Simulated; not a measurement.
# Li3Au, HSE06: a self-consistent calculation at fixed positions

Program: an electronic-structure code (development build), plane waves with its own PAW datasets. The cell is strained, with displaced atoms. It was generated, and needn't be a real material.

## Input

Lengths are in Å, energies in eV and positions fractional. Keys for the starting density, mixing and convergence are left out.

```yaml
crystal:
  lattice:
    - [0.017164, 3.184739, 3.173517]
    - [3.171934, 0.013213, 3.177469]
    - [3.194905, 3.211662, -0.009758]
  atoms:
    - { symbol: Li, position: [0.218845, 0.248683, 0.25618] }
    - { symbol: Li, position: [0.751607, 0.754193, 0.739432] }
    - { symbol: Li, position: [0.498772, 0.492989, 0.521328] }
    - { symbol: Au, position: [0.991206, 0.010864, 0.006809] }
kpoints:
  mp_grid: { grid: [3, 3, 3], shift: [0, 0, 0] }
magnetization:
  spin_polarized: false
scf:
  occupations: { method: fermi_dirac }
hamiltonian:
  pseudopotentials: { kind: paw }
  xc: hse06
basis:
  ecutwfc: 420
```

## Result

The hybrid ran on the mesh above. Its free energy and density were then corrected to a 5×5×5 mesh, by adding the change that a PBE run showed between the two meshes.

- Free energy: -13767.9305 eV per cell, -3441.9826 eV per atom (its zero depends on the PAW datasets)
- Valence electrons: 28
- k-points at the start of the run: 14
- Spin: not polarised

Electrons near each atom are the smooth valence density's integral over a sphere (radii in Å: Li 1.40, Au 1.40). The spheres may overlap, only waves up to 11 Å⁻¹ are summed, and the values aren't ionic charges.

| Atom | Electrons |
|---|---|
| Li 1 | 2.77 |
| Li 2 | 2.77 |
| Li 3 | 2.59 |
| Au 4 | 17.83 |

Long-wave Fourier components of the smooth valence density, as its integral over the cell times exp(-iG·r), in electrons:

| h k l | d, Å | Re | Im |
|---|---|---|---|
| 0 0 1 | 3.697 | 11.5 | -0.32 |
| 1 1 1 | 3.682 | 11.4 | -0.64 |
| 0 1 0 | 3.662 | 11.7 | -1.03 |
| 1 0 0 | 3.656 | 12.0 | 0.77 |
| 1 0 1 | 3.191 | 10.4 | -0.48 |
| 1 1 0 | 3.180 | 10.4 | -0.39 |
| 0 1 1 | 3.175 | 10.3 | -1.55 |
| 1 1 2 | 2.265 | 13.1 | -0.82 |
| 0 1 -1 | 2.258 | 13.2 | -0.01 |
| 1 0 -1 | 2.249 | 13.0 | 1.29 |
| 2 1 1 | 2.248 | 13.0 | 0.47 |
| 1 2 1 | 2.245 | 13.0 | -0.82 |
| 1 -1 0 | 2.237 | 13.0 | 1.29 |
| 1 0 2 | 1.932 | 5.21 | 0.17 |

This state isn't known to be the ground state.
